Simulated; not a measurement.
# Mo2Mn2O8, PBE: a self-consistent calculation at fixed positions

Program: an electronic-structure code (development build), plane waves with its own PAW datasets. The cell is a known structure type with other elements put in, then strained and with its atoms displaced. It was generated, and needn't be a real material.

## Input

Lengths are in Å, energies in eV and positions fractional. Keys for the starting density, mixing and convergence are left out.

```yaml
crystal:
  lattice:
    - [4.941159, 0.006417, -0.003648]
    - [0.007525, 5.792378, -0.010516]
    - [-0.255749, -0.009803, 5.226363]
  atoms:
    - { symbol: Mo, position: [0.987463, 0.162022, 0.225749] }
    - { symbol: Mo, position: [0.998462, 0.832815, 0.753981] }
    - { symbol: Mn, position: [0.49634, 0.666237, 0.231004] }
    - { symbol: Mn, position: [0.50417, 0.333097, 0.7449] }
    - { symbol: O, position: [0.213659, 0.097161, 0.954782] }
    - { symbol: O, position: [0.79745, 0.098391, 0.561502] }
    - { symbol: O, position: [0.807113, 0.890082, 0.069922] }
    - { symbol: O, position: [0.225645, 0.907346, 0.440193] }
    - { symbol: O, position: [0.268503, 0.380624, 0.376544] }
    - { symbol: O, position: [0.734934, 0.369407, 0.093845] }
    - { symbol: O, position: [0.752771, 0.620177, 0.626796] }
    - { symbol: O, position: [0.246362, 0.625422, 0.885315] }
kpoints:
  mp_grid: { grid: [4, 3, 4], shift: [0.0, 0.5, 0.5] }
magnetization:
  spin_polarized: false
scf:
  occupations: { method: methfessel_paxton, width: 0.1182 }
  lower_state_search: "off"
hamiltonian:
  pseudopotentials: { kind: paw }
  xc: pbe
basis:
  ecutwfc: 420
```

## Result

- Free energy: -22244.8112 eV per cell, -1853.7343 eV per atom (its zero depends on the PAW datasets)
- Energy extrapolated to zero smearing: -22244.8058 eV per cell
- Valence electrons: 106
- k-points at the start of the run: 24
- Spin: not polarised

Electrons near each atom are the smooth valence density's integral over a sphere (radii in Å: Mo 1.40, Mn 1.40, O 0.95). The spheres may overlap, only waves up to 11 Å⁻¹ are summed, and the values aren't ionic charges.

| Atom | Electrons |
|---|---|
| Mo 1 | 13.34 |
| Mo 2 | 13.45 |
| Mn 3 | 14.01 |
| Mn 4 | 14.03 |
| O 5 | 5.70 |
| O 6 | 5.63 |
| O 7 | 5.72 |
| O 8 | 5.59 |
| O 9 | 5.56 |
| O 10 | 5.67 |
| O 11 | 5.64 |
| O 12 | 5.67 |

Long-wave Fourier components of the smooth valence density, as its integral over the cell times exp(-iG·r), in electrons:

| h k l | d, Å | Re | Im |
|---|---|---|---|
| 0 1 0 | 5.792 | 0.64 | 0.23 |
| 0 0 1 | 5.226 | 3.94 | 0.10 |
| 1 0 0 | 4.935 | 0.55 | 0.55 |
| 0 1 -1 | 3.887 | 0.48 | 1.63 |
| 0 1 1 | 3.873 | -0.95 | -0.72 |
| 1 1 0 | 3.761 | 26.5 | 1.06 |
| 1 -1 0 | 3.752 | 24.2 | -1.20 |
| 1 0 -1 | 3.680 | 2.49 | -0.46 |
| 1 0 1 | 3.502 | -0.04 | 0.95 |
| 1 1 -1 | 3.112 | 30.4 | -1.30 |
| 1 -1 -1 | 3.100 | -29.4 | 1.95 |
| 1 -1 1 | 2.998 | 31.5 | 0.07 |
| 1 1 1 | 2.996 | -26.4 | -2.49 |
| 0 2 0 | 2.896 | -11.3 | -0.21 |

This state isn't known to be the ground state.
